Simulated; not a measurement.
# MoO5Ca, B3LYP: a self-consistent calculation at fixed positions

Program: an electronic-structure code (development build), plane waves with its own PAW datasets. The system is an isolated atom, molecule or cluster in a periodic box.

## Input

Lengths are in Å, energies in eV and positions fractional. Keys for the starting density, mixing and convergence are left out.

```yaml
crystal:
  lattice:
    - [13.26593, 0.0, 0.0]
    - [0.0, 13.26593, 0.0]
    - [0.0, 0.0, 13.26593]
  atoms:
    - { symbol: Mo, position: [0.5, 0.362719325, 0.5], spin: 2 }
    - { symbol: O, position: [0.362719325, 0.362719325, 0.5] }
    - { symbol: O, position: [0.637280675, 0.362719325, 0.5] }
    - { symbol: O, position: [0.5, 0.5, 0.5] }
    - { symbol: O, position: [0.5, 0.362719325, 0.362719325] }
    - { symbol: O, position: [0.5, 0.362719325, 0.637280675] }
    - { symbol: Ca, position: [0.5, 0.663588692, 0.5] }
kpoints:
  mp_grid: { grid: [1, 1, 1], shift: [0, 0, 0] }
magnetization:
  spin_polarized: true
scf:
  occupations: { method: fermi_dirac }
hamiltonian:
  pseudopotentials: { kind: paw }
  xc: b3lyp
basis:
  ecutwfc: 420
```

## Result

- Free energy: -9628.4057 eV per cell, -1375.4865 eV per atom (its zero depends on the PAW datasets)
- Energy extrapolated to zero smearing: -9628.3899 eV per cell
- Valence electrons: 54
- k-points at the start of the run: 1
- Spin: collinear
- Total spin moment of the cell: about -2.0 μB

Electrons near each atom are the smooth valence density's integral over a sphere (radii in Å: Mo 1.40, O 0.95, Ca 1.40). The spheres may overlap, only waves up to 11 Å⁻¹ are summed, and the values aren't ionic charges. The spin moments are the program's own, from other spheres that don't overlap.

| Atom | Electrons | Spin moment, μB |
|---|---|---|
| Mo 1 | 14.34 | 0.13 |
| O 2 | 5.52 | -0.66 |
| O 3 | 5.52 | -0.66 |
| O 4 | 5.73 | 0.00 |
| O 5 | 5.60 | -0.31 |
| O 6 | 5.60 | -0.31 |
| Ca 7 | 8.33 | 0.01 |

Long-wave Fourier components of the smooth valence density, as its integral over the cell times exp(-iG·r), in electrons:

| h k l | d, Å | Re | Im |
|---|---|---|---|
| 0 0 1 | 13.266 | -48.2 | 0.00 |
| 0 1 0 | 13.266 | -35.5 | -21.5 |
| 1 0 0 | 13.266 | -48.3 | 0.00 |
| 0 1 1 | 9.380 | 31.8 | 17.6 |
| 0 1 -1 | 9.380 | 31.8 | 17.6 |
| 1 0 1 | 9.380 | 42.7 | 0.00 |
| 1 0 -1 | 9.380 | 42.7 | 0.00 |
| 1 1 0 | 9.380 | 31.9 | 17.7 |
| 1 -1 0 | 9.380 | 31.9 | -17.7 |
| 1 1 1 | 7.659 | -28.3 | -13.9 |
| 1 1 -1 | 7.659 | -28.3 | -13.9 |
| 1 -1 1 | 7.659 | -28.3 | 13.9 |
| 1 -1 -1 | 7.659 | -28.3 | 13.9 |
| 0 0 2 | 6.633 | 35.2 | 0.00 |

A later search on this cell and these settings reached a state 32 meV per atom lower, so the state above isn't the ground state.
